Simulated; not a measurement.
# Hg3Cs3, a composed functional: a self-consistent calculation at fixed positions

Program: an electronic-structure code (development build), plane waves with its own PAW datasets. The cell is a known structure type with other elements put in, at an estimated volume. It was generated, and needn't be a real material.

## Input

Lengths are in Å, energies in eV and positions fractional. Keys for the starting density, mixing and convergence are left out.

```yaml
crystal:
  lattice:
    - [4.869513, 0.0, 0.0]
    - [-2.434757, 4.217127, 0.0]
    - [0.0, 0.0, 11.167105]
  atoms:
    - { symbol: Hg, position: [0.3333, 0.0, 0.3333] }
    - { symbol: Hg, position: [0.0, 0.3333, 0.66663] }
    - { symbol: Hg, position: [0.6667, 0.6667, 0.99997] }
    - { symbol: Cs, position: [0.21, 0.0, 0.8333] }
    - { symbol: Cs, position: [0.0, 0.21, 0.16663] }
    - { symbol: Cs, position: [0.79, 0.79, 0.49997] }
kpoints:
  mp_grid: { grid: [4, 4, 2], shift: [0.0, 0.0, 0.0] }
magnetization:
  spin_polarized: false
scf:
  occupations: { method: fermi_dirac }
  lower_state_search: "off"
hamiltonian:
  pseudopotentials: { kind: paw }
  xc:
    exchange: { pbe: { weight: 1.0, kappa: 0.501, mu: 0.178 } }
    correlation: lda
basis:
  ecutwfc: 420
```

## Result

- Free energy: -58542.2567 eV per cell, -9757.0428 eV per atom (its zero depends on the PAW datasets)
- Energy extrapolated to zero smearing: -58542.1835 eV per cell
- Valence electrons: 87
- k-points at the start of the run: 8
- Spin: not polarised

Electrons near each atom are the smooth valence density's integral over a sphere (radii in Å: Hg 1.40, Cs 1.40). The spheres may overlap, only waves up to 11 Å⁻¹ are summed, and the values aren't ionic charges.

| Atom | Electrons |
|---|---|
| Hg 1 | 18.67 |
| Hg 2 | 18.67 |
| Hg 3 | 18.67 |
| Cs 4 | 6.76 |
| Cs 5 | 6.76 |
| Cs 6 | 6.76 |

Long-wave Fourier components of the smooth valence density, as its integral over the cell times exp(-iG·r), in electrons:

| h k l | d, Å | Re | Im |
|---|---|---|---|
| 0 1 0 | 4.217 | 7.30 | 0.00 |
| 1 0 0 | 4.217 | 7.30 | 0.00 |
| 1 -1 0 | 4.217 | 7.30 | 0.00 |
| 1 0 1 | 3.945 | -17.1 | 29.5 |
| 1 0 -1 | 3.945 | -2.05 | -3.55 |
| 0 1 1 | 3.945 | -2.05 | -3.55 |
| 0 1 -1 | 3.945 | -17.0 | 29.5 |
| 1 -1 1 | 3.945 | 4.09 | 0.00 |
| 1 -1 -1 | 3.945 | 34.1 | -0.01 |
| 0 0 3 | 3.722 | 31.0 | 0.02 |
| 1 0 2 | 3.365 | 1.71 | 2.97 |
| 1 0 -2 | 3.365 | -25.0 | 43.3 |
| 0 1 2 | 3.365 | -25.0 | 43.3 |
| 0 1 -2 | 3.365 | 1.72 | 2.97 |

This state isn't known to be the ground state.
